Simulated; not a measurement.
# Co2Se4, revPBE: a self-consistent calculation at fixed positions

Program: an electronic-structure code (development build), plane waves with its own PAW datasets. The cell is a known structure type with other elements put in, then strained and with its atoms displaced. It was generated, and needn't be a real material.

## Input

Lengths are in Å, energies in eV and positions fractional. Keys for the starting density, mixing and convergence are left out.

```yaml
crystal:
  lattice:
    - [5.961225, 0.029917, -0.085547]
    - [0.029917, 5.96263, -0.006506]
    - [-0.059164, -0.004499, 4.202344]
  atoms:
    - { symbol: Co, position: [0.988895, 0.953816, 0.113186], spin: 2.0 }
    - { symbol: Co, position: [0.532275, 0.502734, 0.477283], spin: -2.0 }
    - { symbol: Se, position: [0.305022, 0.320788, 0.992292] }
    - { symbol: Se, position: [0.222284, 0.783925, 0.561659] }
    - { symbol: Se, position: [0.702747, 0.706612, 0.03973] }
    - { symbol: Se, position: [0.826432, 0.17969, 0.458272] }
kpoints:
  mp_grid: { grid: [3, 3, 4], shift: [0.5, 0.0, 0.5] }
magnetization:
  spin_polarized: true
scf:
  occupations: { method: fermi_dirac }
  lower_state_search: "off"
hamiltonian:
  pseudopotentials: { kind: paw }
  xc: revpbe
basis:
  ecutwfc: 420
```

## Result

- Free energy: -32151.1352 eV per cell, -5358.5225 eV per atom (its zero depends on the PAW datasets)
- Valence electrons: 98
- Spin: collinear
- Total spin moment of the cell: about -0.3 μB

Electrons near each atom are the smooth valence density's integral over a sphere (radii in Å: Co 1.39, Se 1.40). The spheres may overlap, only waves up to 11 Å⁻¹ are summed, and the values aren't ionic charges. The spin moments are the program's own, from other spheres that don't overlap.

| Atom | Electrons | Spin moment, μB |
|---|---|---|
| Co 1 | 16.51 | 1.30 |
| Co 2 | 16.22 | -1.63 |
| Se 3 | 14.67 | -0.08 |
| Se 4 | 14.76 | -0.02 |
| Se 5 | 14.89 | -0.03 |
| Se 6 | 14.88 | 0.09 |

Long-wave Fourier components of the smooth valence density, as the integral over the cell of the density times exp(-iG·r), in electrons:

| h k l | d, Å | Re | Im |
|---|---|---|---|
| 0 1 0 | 5.962 | -1.51 | 6.60 |
| 1 0 0 | 5.959 | 0.33 | 3.01 |
| 1 1 0 | 4.236 | 33.1 | 3.19 |
| 0 0 1 | 4.201 | -2.34 | -12.5 |
| 1 -1 0 | 4.194 | 33.9 | 1.23 |
| 1 0 -1 | 3.481 | -2.90 | 5.43 |
| 0 1 -1 | 3.437 | 8.76 | 8.88 |
| 0 1 1 | 3.431 | 6.31 | -3.60 |
| 1 0 1 | 3.389 | 19.8 | -8.18 |
| 1 1 -1 | 3.016 | -40.9 | 15.2 |
| 1 -1 -1 | 2.996 | 32.1 | 11.0 |
| 0 2 0 | 2.981 | -9.71 | 5.31 |
| 2 0 0 | 2.980 | -9.64 | 2.89 |
| 1 1 1 | 2.951 | -38.9 | 2.55 |

This state isn't known to be the ground state.
